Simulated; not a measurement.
# PrPd3, PBE: a self-consistent calculation at fixed positions

Program: an electronic-structure code (development build), plane waves with its own PAW datasets. The cell is strained, with displaced atoms. It was generated, and needn't be a real material.

## Input

Lengths are in Å, energies in eV and positions fractional. Keys for the starting density, mixing and convergence are left out.

```yaml
crystal:
  lattice:
    - [4.149132, -0.068784, -0.013388]
    - [-0.068784, 4.187162, 0.009453]
    - [-0.013388, 0.009453, 4.215985]
  atoms:
    - { symbol: Pr, position: [0.005468, 0.989376, 0.00398], spin: 2.0 }
    - { symbol: Pd, position: [0.001202, 0.51596, 0.502946], spin: 1.0 }
    - { symbol: Pd, position: [0.488953, 0.990096, 0.494363], spin: 1.0 }
    - { symbol: Pd, position: [0.493905, 0.505144, 0.003681], spin: 1.0 }
kpoints:
  mp_grid: { grid: [4, 4, 4], shift: [0.0, 0.5, 0.0] }
magnetization:
  spin_polarized: true
scf:
  occupations: { method: fermi_dirac }
hamiltonian:
  pseudopotentials: { kind: paw }
  xc: pbe
basis:
  ecutwfc: 420
```

## Result

- Free energy: -27856.1786 eV per cell, -6964.0446 eV per atom (its zero depends on the PAW datasets)
- Energy extrapolated to zero smearing: -27856.0692 eV per cell
- Valence electrons: 67
- k-points at the start of the run: 32
- Spin: collinear
- Total spin moment of the cell: about 1.9 μB

Electrons near each atom are the smooth valence density's integral over a sphere (radii in Å: Pr 1.40, Pd 1.40). The spheres may overlap, only waves up to 11 Å⁻¹ are summed, and the values aren't ionic charges. The spin moments are the program's own, from other spheres that don't overlap.

| Atom | Electrons | Spin moment, μB |
|---|---|---|
| Pr 1 | 10.59 | 1.85 |
| Pd 2 | 17.29 | -0.03 |
| Pd 3 | 17.29 | -0.03 |
| Pd 4 | 17.28 | -0.03 |

Long-wave Fourier components of the smooth valence density, as its integral over the cell times exp(-iG·r), in electrons:

| h k l | d, Å | Re | Im |
|---|---|---|---|
| 0 0 1 | 4.216 | -6.15 | -0.78 |
| 0 1 0 | 4.185 | -6.13 | 3.33 |
| 1 0 0 | 4.147 | -6.12 | -1.92 |
| 1 -1 0 | 2.996 | -6.05 | -0.93 |
| 0 1 1 | 2.977 | -6.05 | -1.63 |
| 1 0 -1 | 2.966 | -6.01 | -0.50 |
| 0 1 -1 | 2.964 | -6.09 | -0.63 |
| 1 0 1 | 2.947 | -6.09 | 1.00 |
| 1 1 0 | 2.899 | -5.84 | -0.02 |
| 1 -1 -1 | 2.451 | 32.7 | 1.41 |
| 1 -1 1 | 2.433 | 32.4 | 1.09 |
| 1 1 -1 | 2.390 | 31.7 | 0.54 |
| 1 1 1 | 2.387 | 31.5 | 0.24 |
| 0 0 2 | 2.108 | 26.7 | -0.24 |

This state isn't known to be the ground state. An open f shell has many self-consistent states, and a run often ends in a higher one.
